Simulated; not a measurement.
# C2Si2Sr, r2SCAN: a self-consistent calculation at fixed positions

Program: an electronic-structure code (development build), plane waves with its own PAW datasets. The cell is a known structure type with other elements put in, at an estimated volume. It was generated, and needn't be a real material.

## Input

Lengths are in Å, energies in eV and positions fractional. Keys for the starting density, mixing and convergence are left out.

```yaml
crystal:
  lattice:
    - [2.291549, 3.969075, 0.0]
    - [-2.291549, 3.969075, 0.0]
    - [0.0, 0.0, 4.781703]
  atoms:
    - { symbol: C, position: [0.3333, 0.3334, 0.0976] }
    - { symbol: C, position: [0.6667, 0.6666, 0.9024] }
    - { symbol: Si, position: [0.3333, 0.3334, 0.4589] }
    - { symbol: Si, position: [0.6667, 0.6666, 0.5411] }
    - { symbol: Sr, position: [0.0, 0.0, 0.0] }
kpoints:
  mp_grid: { grid: [5, 5, 4], shift: [0.0, 0.0, 0.5] }
magnetization:
  spin_polarized: false
scf:
  occupations: { method: fermi_dirac }
  lower_state_search: "off"
hamiltonian:
  pseudopotentials: { kind: paw }
  xc: r2scan
basis:
  ecutwfc: 500
```

## Result

- Free energy: -5330.1525 eV per cell, -1066.0305 eV per atom (its zero depends on the PAW datasets)
- Energy extrapolated to zero smearing: -5330.0985 eV per cell
- Valence electrons: 26
- k-points at the start of the run: 30
- Spin: not polarised

Electrons near each atom are the smooth valence density's integral over a sphere (radii in Å: C 1.06, Si 1.40, Sr 1.40). The spheres may overlap, only waves up to 11 Å⁻¹ are summed, and the values aren't ionic charges.

| Atom | Electrons |
|---|---|
| C 1 | 3.62 |
| C 2 | 3.62 |
| Si 3 | 3.68 |
| Si 4 | 3.68 |
| Sr 5 | 8.11 |

Long-wave Fourier components of the smooth valence density, as its integral over the cell times exp(-iG·r), in electrons:

| h k l | d, Å | Re | Im |
|---|---|---|---|
| 0 0 1 | 4.782 | 7.92 | 0.00 |
| 0 1 0 | 3.969 | 1.12 | 0.00 |
| 1 0 0 | 3.969 | 1.13 | 0.00 |
| 1 1 0 | 3.969 | 1.13 | 0.00 |
| 0 1 1 | 3.054 | 0.88 | 0.00 |
| 0 1 -1 | 3.054 | 6.76 | 0.00 |
| 1 0 1 | 3.054 | 0.88 | 0.00 |
| 1 0 -1 | 3.054 | 6.76 | 0.00 |
| 1 1 1 | 3.054 | 6.76 | 0.00 |
| 1 1 -1 | 3.054 | 0.88 | 0.00 |
| 0 0 2 | 2.391 | 5.01 | 0.00 |
| 1 -1 0 | 2.292 | 6.82 | 0.00 |
| 1 2 0 | 2.292 | 6.82 | 0.00 |
| 2 1 0 | 2.292 | 6.82 | 0.00 |

This state isn't known to be the ground state.
